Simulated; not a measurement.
# BeNi, a composed functional: a self-consistent calculation at fixed positions

Program: an electronic-structure code (development build), plane waves with its own PAW datasets. The cell is a known structure type with other elements put in, at an estimated volume. It was generated, and needn't be a real material.

## Input

Lengths are in Å, energies in eV and positions fractional. Keys for the starting density, mixing and convergence are left out.

```yaml
crystal:
  lattice:
    - [2.618764, 0.0, 0.0]
    - [0.0, 2.618764, 0.0]
    - [0.0, 0.0, 2.618764]
  atoms:
    - { symbol: Be, position: [0.0, 0.0, 0.0] }
    - { symbol: Ni, position: [0.5, 0.5, 0.5] }
kpoints:
  mp_grid: { grid: [7, 7, 7], shift: [0.0, 0.0, 0.0] }
magnetization:
  spin_polarized: false
scf:
  occupations: { method: methfessel_paxton, width: 0.2964 }
  lower_state_search: "off"
hamiltonian:
  pseudopotentials: { kind: paw }
  xc: { exchange: r2scan, correlation: pbesol }
basis:
  ecutwfc: 500
```

## Result

- Free energy: -5944.2695 eV per cell, -2972.1348 eV per atom (its zero depends on the PAW datasets)
- Energy extrapolated to zero smearing: -5944.2680 eV per cell
- Valence electrons: 20
- k-points at the start of the run: 20
- Spin: not polarised

Electrons near each atom are the smooth valence density's integral over a sphere (radii in Å: Be 1.31, Ni 1.38). The spheres may overlap, only waves up to 11 Å⁻¹ are summed, and the values aren't ionic charges.

| Atom | Electrons |
|---|---|
| Be 1 | 2.39 |
| Ni 2 | 18.23 |

Long-wave Fourier components of the smooth valence density, as its integral over the cell times exp(-iG·r), in electrons:

| h k l | d, Å | Re | Im |
|---|---|---|---|
| 0 0 1 | 2.619 | -12.3 | 0.00 |
| 0 1 0 | 2.619 | -12.3 | 0.00 |
| 1 0 0 | 2.619 | -12.3 | 0.00 |
| 0 1 1 | 1.852 | 9.75 | 0.00 |
| 0 1 -1 | 1.852 | 9.75 | 0.00 |
| 1 0 1 | 1.852 | 9.75 | 0.00 |
| 1 0 -1 | 1.852 | 9.75 | 0.00 |
| 1 1 0 | 1.852 | 9.75 | 0.00 |
| 1 -1 0 | 1.852 | 9.75 | 0.00 |
| 1 1 1 | 1.512 | -7.99 | 0.00 |
| 1 1 -1 | 1.512 | -7.99 | 0.00 |
| 1 -1 1 | 1.512 | -7.99 | 0.00 |
| 1 -1 -1 | 1.512 | -7.99 | 0.00 |
| 0 0 2 | 1.309 | 6.44 | 0.00 |

This state isn't known to be the ground state.
